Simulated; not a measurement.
# O2Ge4N4, r2SCAN: a self-consistent calculation at fixed positions

Program: an electronic-structure code (development build), plane waves with its own PAW datasets. The cell is a known structure type with other elements put in, at an estimated volume. It was generated, and needn't be a real material.

## Input

Lengths are in Å, energies in eV and positions fractional. Keys for the starting density, mixing and convergence are left out.

```yaml
crystal:
  lattice:
    - [4.512647, 2.793403, 0.0]
    - [4.512647, -2.793403, 0.0]
    - [0.0, 0.0, -4.933125]
  atoms:
    - { symbol: O, position: [0.2127, 0.7873, 0.77] }
    - { symbol: O, position: [0.7873, 0.2127, 0.27] }
    - { symbol: Ge, position: [0.3279, 0.0257, 0.7185] }
    - { symbol: Ge, position: [0.6721, 0.9743, 0.2185] }
    - { symbol: Ge, position: [0.9743, 0.6721, 0.7185] }
    - { symbol: Ge, position: [0.0257, 0.3279, 0.2185] }
    - { symbol: "N", position: [0.3419, 0.0961, 0.3733] }
    - { symbol: "N", position: [0.6581, 0.9039, 0.8733] }
    - { symbol: "N", position: [0.9039, 0.6581, 0.3733] }
    - { symbol: "N", position: [0.0961, 0.3419, 0.8733] }
kpoints:
  mp_grid: { grid: [4, 4, 4], shift: [0.0, 0.0, 0.0] }
magnetization:
  spin_polarized: false
scf:
  occupations: { method: fermi_dirac }
  lower_state_search: "off"
hamiltonian:
  pseudopotentials: { kind: paw }
  xc: r2scan
basis:
  ecutwfc: 500
```

## Result

- Free energy: -19887.6293 eV per cell, -1988.7629 eV per atom (its zero depends on the PAW datasets)
- Energy extrapolated to zero smearing: -19887.6293 eV per cell
- Valence electrons: 88
- k-points at the start of the run: 21
- Spin: not polarised

Electrons near each atom are the smooth valence density's integral over a sphere (radii in Å: O 0.95, Ge 1.40, N 1.02). The spheres may overlap, only waves up to 11 Å⁻¹ are summed, and the values aren't ionic charges.

| Atom | Electrons |
|---|---|
| O 1 | 6.06 |
| O 2 | 6.06 |
| Ge 3 | 15.46 |
| Ge 4 | 15.46 |
| Ge 5 | 15.46 |
| Ge 6 | 15.46 |
| N 7 | 5.45 |
| N 8 | 5.45 |
| N 9 | 5.45 |
| N 10 | 5.45 |

Long-wave Fourier components of the smooth valence density, as its integral over the cell times exp(-iG·r), in electrons:

| h k l | d, Å | Re | Im |
|---|---|---|---|
| 0 1 0 | 4.750 | 16.8 | 0.00 |
| 1 0 0 | 4.750 | 16.8 | 0.00 |
| 1 1 0 | 4.513 | -32.8 | 0.00 |
| 0 1 1 | 3.422 | -22.2 | -3.18 |
| 0 1 -1 | 3.422 | 22.2 | -3.18 |
| 1 0 1 | 3.422 | 22.2 | 3.18 |
| 1 0 -1 | 3.422 | -22.2 | 3.18 |
| 1 -1 0 | 2.793 | -19.2 | 0.00 |
| 1 2 0 | 2.649 | -23.4 | 0.00 |
| 2 1 0 | 2.649 | -23.4 | 0.00 |
| 0 0 2 | 2.467 | -39.4 | 0.94 |
| 1 -1 1 | 2.431 | 26.4 | 14.2 |
| 1 -1 -1 | 2.431 | -26.4 | 14.2 |
| 0 2 0 | 2.375 | -0.63 | 0.00 |

This state isn't known to be the ground state.
